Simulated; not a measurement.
# AgCrSe2Pt, PBE: a self-consistent calculation at fixed positions

Program: an electronic-structure code (development build), plane waves with its own PAW datasets. The cell is a crystal's, with a point defect. It was generated, and needn't be a real material.

## Input

Lengths are in Å, energies in eV and positions fractional. Keys for the starting density, mixing and convergence are left out.

```yaml
crystal:
  lattice:
    - [1.852697, 3.301104, -0.034542]
    - [-1.940543, 3.351822, -0.004039]
    - [-0.029344, -2.260453, 7.215704]
  atoms:
    - { symbol: Ag, position: [0.232034, 0.107689, 0.44573] }
    - { symbol: Cr, position: [0.038319, 0.967417, 0.989465], spin: 3.0 }
    - { symbol: Se, position: [0.257175, 0.272193, 0.789203] }
    - { symbol: Se, position: [0.714407, 0.733105, 0.194587] }
    - { symbol: Pt, position: [0.909654, 0.871524, 0.646555] }
kpoints:
  mp_grid: { grid: [6, 6, 3], shift: [0.0, 0.5, 0.5] }
magnetization:
  spin_polarized: true
scf:
  occupations: { method: fermi_dirac, width: 0.0569 }
hamiltonian:
  pseudopotentials: { kind: paw }
  xc: pbe
basis:
  ecutwfc: 420
```

## Result

- Free energy: -34428.2252 eV per cell, -6885.6450 eV per atom (its zero depends on the PAW datasets)
- Energy extrapolated to zero smearing: -34428.2087 eV per cell
- Valence electrons: 83
- k-points at the start of the run: 54
- Spin: collinear
- Total spin moment of the cell: about 3.2 μB

Electrons near each atom are the smooth valence density's integral over a sphere (radii in Å: Ag 1.40, Cr 1.40, Se 1.40, Pt 1.40). The spheres may overlap, only waves up to 11 Å⁻¹ are summed, and the values aren't ionic charges. The spin moments are the program's own, from other spheres that don't overlap.

| Atom | Electrons | Spin moment, μB |
|---|---|---|
| Ag 1 | 18.30 | 0.00 |
| Cr 2 | 13.31 | 2.97 |
| Se 3 | 15.55 | -0.07 |
| Se 4 | 15.07 | -0.07 |
| Pt 5 | 17.39 | -0.04 |

Long-wave Fourier components of the smooth valence density, as its integral over the cell times exp(-iG·r), in electrons:

| h k l | d, Å | Re | Im |
|---|---|---|---|
| 0 0 1 | 7.202 | -4.94 | 8.41 |
| 0 0 2 | 3.601 | -1.89 | -3.90 |
| 0 1 0 | 3.298 | 25.5 | 2.25 |
| 1 1 -1 | 3.293 | 27.3 | -1.62 |
| 1 0 0 | 3.211 | 17.6 | -9.49 |
| 0 1 -1 | 3.177 | -17.5 | 2.69 |
| 1 1 0 | 3.167 | -16.7 | -1.78 |
| 1 0 -1 | 3.136 | -10.8 | -2.40 |
| 1 1 -2 | 2.847 | 6.90 | -6.80 |
| 0 1 1 | 2.847 | 6.11 | 8.31 |
| 1 0 1 | 2.765 | 12.6 | 15.2 |
| 0 1 -2 | 2.628 | -6.41 | -4.98 |
| 1 0 -2 | 2.626 | -14.1 | -6.37 |
| 1 1 1 | 2.620 | -7.82 | 5.93 |

This state isn't known to be the ground state.
